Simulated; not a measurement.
# Ba2PdO2, PBE: a self-consistent calculation at fixed positions

Program: an electronic-structure code (development build), plane waves with its own PAW datasets. The cell is a crystal's, with a point defect. It was generated, and needn't be a real material.

## Input

Lengths are in Å, energies in eV and positions fractional. Keys for the starting density, mixing and convergence are left out.

```yaml
crystal:
  lattice:
    - [-0.028052, 0.039567, 3.824364]
    - [0.027068, -4.049138, -0.042081]
    - [6.648519, 1.960551, -1.939898]
  atoms:
    - { symbol: Ba, position: [0.365733, 0.363119, 0.71811] }
    - { symbol: Ba, position: [0.62913, 0.620585, 0.293229] }
    - { symbol: Pd, position: [0.999693, 0.006603, 0.001323] }
    - { symbol: O, position: [0.019843, 0.505296, 0.004902] }
    - { symbol: O, position: [0.847749, 0.845384, 0.697782] }
kpoints:
  mp_grid: { grid: [5, 5, 3], shift: [0.0, 0.5, 0.0] }
magnetization:
  spin_polarized: false
scf:
  occupations: { method: fermi_dirac }
  lower_state_search: "off"
hamiltonian:
  pseudopotentials: { kind: paw }
  xc: pbe
basis:
  ecutwfc: 420
```

## Result

- Free energy: -20009.4185 eV per cell, -4001.8837 eV per atom (its zero depends on the PAW datasets)
- Energy extrapolated to zero smearing: -20009.4020 eV per cell
- Valence electrons: 50
- k-points at the start of the run: 38
- Spin: not polarised

Electrons near each atom are the smooth valence density's integral over a sphere (radii in Å: Ba 1.40, Pd 1.40, O 0.95). The spheres may overlap, only waves up to 11 Å⁻¹ are summed, and the values aren't ionic charges.

| Atom | Electrons |
|---|---|
| Ba 1 | 7.44 |
| Ba 2 | 7.44 |
| Pd 3 | 17.56 |
| O 4 | 5.68 |
| O 5 | 5.63 |

Long-wave Fourier components of the smooth valence density, as its integral over the cell times exp(-iG·r), in electrons:

| h k l | d, Å | Re | Im |
|---|---|---|---|
| 0 0 1 | 6.647 | 16.7 | 5.25 |
| 0 1 0 | 3.887 | 4.63 | 3.44 |
| 0 1 -1 | 3.859 | 6.31 | -4.97 |
| 1 0 -1 | 3.689 | 16.0 | -4.68 |
| 1 0 0 | 3.660 | 14.8 | 3.41 |
| 0 0 2 | 3.324 | 5.94 | -3.19 |
| 0 1 1 | 3.009 | 8.67 | 0.82 |
| 0 1 -2 | 2.970 | 9.05 | -0.86 |
| 1 0 -2 | 2.916 | 17.4 | -0.70 |
| 1 0 1 | 2.874 | 16.7 | 0.22 |
| 1 -1 0 | 2.809 | 17.2 | 0.60 |
| 1 1 -1 | 2.752 | 16.6 | 0.93 |
| 1 -1 -1 | 2.606 | 3.59 | -2.93 |
| 1 -1 1 | 2.569 | 3.51 | 4.67 |

This state isn't known to be the ground state.
